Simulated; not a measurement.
# Ga2As4Na2K4, a composed functional: a self-consistent calculation at fixed positions

Program: an electronic-structure code (development build), plane waves with its own PAW datasets. The cell is a crystal's, with a point defect. It was generated, and needn't be a real material.

## Input

Lengths are in Å, energies in eV and positions fractional. Keys for the starting density, mixing and convergence are left out.

```yaml
crystal:
  lattice:
    - [0.116247, -0.039457, 6.592953]
    - [6.660187, -0.139924, 0.119067]
    - [3.118094, 7.466112, -3.281387]
  atoms:
    - { symbol: Ga, position: [0.744238, 0.480705, 0.999024] }
    - { symbol: As, position: [0.240168, 0.488894, 0.006208] }
    - { symbol: Na, position: [0.261701, 0.00157, 0.015224] }
    - { symbol: Na, position: [0.736952, 0.00637, 0.003414] }
    - { symbol: Ga, position: [0.58642, 0.622619, 0.166963] }
    - { symbol: As, position: [0.399058, 0.395001, 0.817857] }
    - { symbol: As, position: [0.910399, 0.799843, 0.816394] }
    - { symbol: As, position: [0.088503, 0.200788, 0.172314] }
    - { symbol: K, position: [0.815722, 0.431334, 0.64898] }
    - { symbol: K, position: [0.181206, 0.589778, 0.350076] }
    - { symbol: K, position: [0.648243, 0.064746, 0.335157] }
    - { symbol: K, position: [0.324576, 0.947176, 0.646157] }
kpoints:
  mp_grid: { grid: [3, 3, 3], shift: [0.5, 0.0, 0.0] }
magnetization:
  spin_polarized: false
scf:
  occupations: { method: fermi_dirac }
  lower_state_search: "off"
hamiltonian:
  pseudopotentials: { kind: paw }
  xc: { exchange: r2scan, correlation: pbesol }
basis:
  ecutwfc: 500
```

## Result

- Free energy: -36239.9497 eV per cell, -3019.9958 eV per atom (its zero depends on the PAW datasets)
- Energy extrapolated to zero smearing: -36239.8829 eV per cell
- Valence electrons: 140
- k-points at the start of the run: 14
- Spin: not polarised

Electrons near each atom are the smooth valence density's integral over a sphere (radii in Å: Ga 1.40, As 1.40, Na 1.40, K 1.40). The spheres may overlap, only waves up to 11 Å⁻¹ are summed, and the values aren't ionic charges.

| Atom | Electrons |
|---|---|
| Ga 1 | 12.13 |
| As 2 | 14.13 |
| Na 3 | 8.40 |
| Na 4 | 8.36 |
| Ga 5 | 12.07 |
| As 6 | 14.18 |
| As 7 | 14.07 |
| As 8 | 14.21 |
| K 9 | 7.84 |
| K 10 | 7.84 |
| K 11 | 7.85 |
| K 12 | 7.84 |

Long-wave Fourier components of the smooth valence density, as its integral over the cell times exp(-iG·r), in electrons:

| h k l | d, Å | Re | Im |
|---|---|---|---|
| 0 0 1 | 7.511 | 48.8 | 0.59 |
| 0 1 0 | 6.178 | -18.8 | -2.40 |
| 1 0 -1 | 6.059 | 2.31 | -1.72 |
| 1 0 0 | 6.011 | -0.67 | -4.03 |
| 0 1 1 | 5.992 | -21.0 | -6.65 |
| 1 1 0 | 4.766 | -2.35 | 2.61 |
| 1 -1 -1 | 4.602 | -1.29 | 0.47 |
| 1 1 -1 | 4.094 | 20.3 | 0.36 |
| 0 1 -1 | 4.082 | -5.06 | -0.07 |
| 1 0 -2 | 4.008 | -0.36 | 0.05 |
| 1 0 1 | 3.966 | -1.57 | -0.71 |
| 1 -1 0 | 3.961 | 18.7 | 1.49 |
| 1 1 1 | 3.958 | -20.0 | 1.63 |
| 0 1 2 | 3.924 | -9.97 | -4.18 |

This state isn't known to be the ground state.
